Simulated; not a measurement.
# O4CaGeLi2, PBE with spin-orbit coupling: a self-consistent calculation at fixed positions

Program: an electronic-structure code (development build), plane waves with its own PAW datasets. The cell matches entry 1529969 of the Crystallography Open Database, at 1.049 times its volume per atom.

## Input

Lengths are in Å, energies in eV and positions fractional. Keys for the starting density, mixing and convergence are left out.

```yaml
crystal:
  lattice:
    - [-2.611807, 2.611807, 3.350489]
    - [2.611807, -2.611807, 3.350489]
    - [2.611807, 2.611807, -3.350489]
  atoms:
    - { symbol: O, position: [0.348, 0.348, 0.398] }
    - { symbol: O, position: [0.652, 0.05, 0.0] }
    - { symbol: O, position: [0.95, 0.95, 0.602] }
    - { symbol: O, position: [0.05, 0.652, 0.0] }
    - { symbol: Ca, position: [0.5, 0.5, 0.0] }
    - { symbol: Ge, position: [0.0, 0.0, 0.0] }
    - { symbol: Li, position: [0.75, 0.25, 0.5] }
    - { symbol: Li, position: [0.25, 0.75, 0.5] }
kpoints:
  mp_grid: { grid: [5, 5, 5], shift: [0.5, 0.5, 0.5] }
magnetization:
  noncollinear: true
  spin_orbit: true
scf:
  occupations: { method: fermi_dirac }
hamiltonian:
  pseudopotentials: { kind: paw_fr }
  xc: pbe
basis:
  ecutwfc: 420
```

## Result

- Free energy: -8799.1822 eV per cell, -1099.8978 eV per atom (its zero depends on the PAW datasets)
- Energy extrapolated to zero smearing: -8799.1822 eV per cell
- Valence electrons: 54
- k-points at the start of the run: 125 (the crystal's symmetry wasn't imposed)
- Spin: spinor wavefunctions, with every site's spin moment under 0.01 μB

Electrons near each atom are the smooth valence density's integral over a sphere (radii in Å: O 0.95, Ca 1.40, Ge 1.40, Li 1.40). The spheres may overlap, only waves up to 11 Å⁻¹ are summed, and the values aren't ionic charges.

| Atom | Electrons |
|---|---|
| O 1 | 5.74 |
| O 2 | 5.74 |
| O 3 | 5.74 |
| O 4 | 5.74 |
| Ca 5 | 8.46 |
| Ge 6 | 14.83 |
| Li 7 | 3.53 |
| Li 8 | 3.53 |

Long-wave Fourier components of the smooth valence density, as its integral over the cell times exp(-iG·r), in electrons:

| h k l | d, Å | Re | Im |
|---|---|---|---|
| 0 1 0 | 4.120 | 7.93 | 0.00 |
| 0 1 -1 | 4.120 | 7.93 | 0.00 |
| 1 0 0 | 4.120 | 7.93 | 0.00 |
| 1 0 -1 | 4.120 | 7.93 | 0.00 |
| 0 0 1 | 3.694 | 14.9 | 0.00 |
| 1 -1 0 | 3.694 | 14.9 | 0.00 |
| 1 1 -1 | 3.350 | 6.35 | 0.00 |
| 1 -1 1 | 2.612 | 4.06 | 0.00 |
| 1 -1 -1 | 2.612 | 4.06 | 0.00 |
| 0 2 -1 | 2.482 | 16.2 | -13.5 |
| 1 1 0 | 2.482 | 16.2 | 13.5 |
| 1 1 -2 | 2.482 | 16.2 | 13.5 |
| 2 0 -1 | 2.482 | 16.2 | -13.5 |
| 1 -2 0 | 2.206 | 1.68 | 6.34 |

This state isn't known to be the ground state.
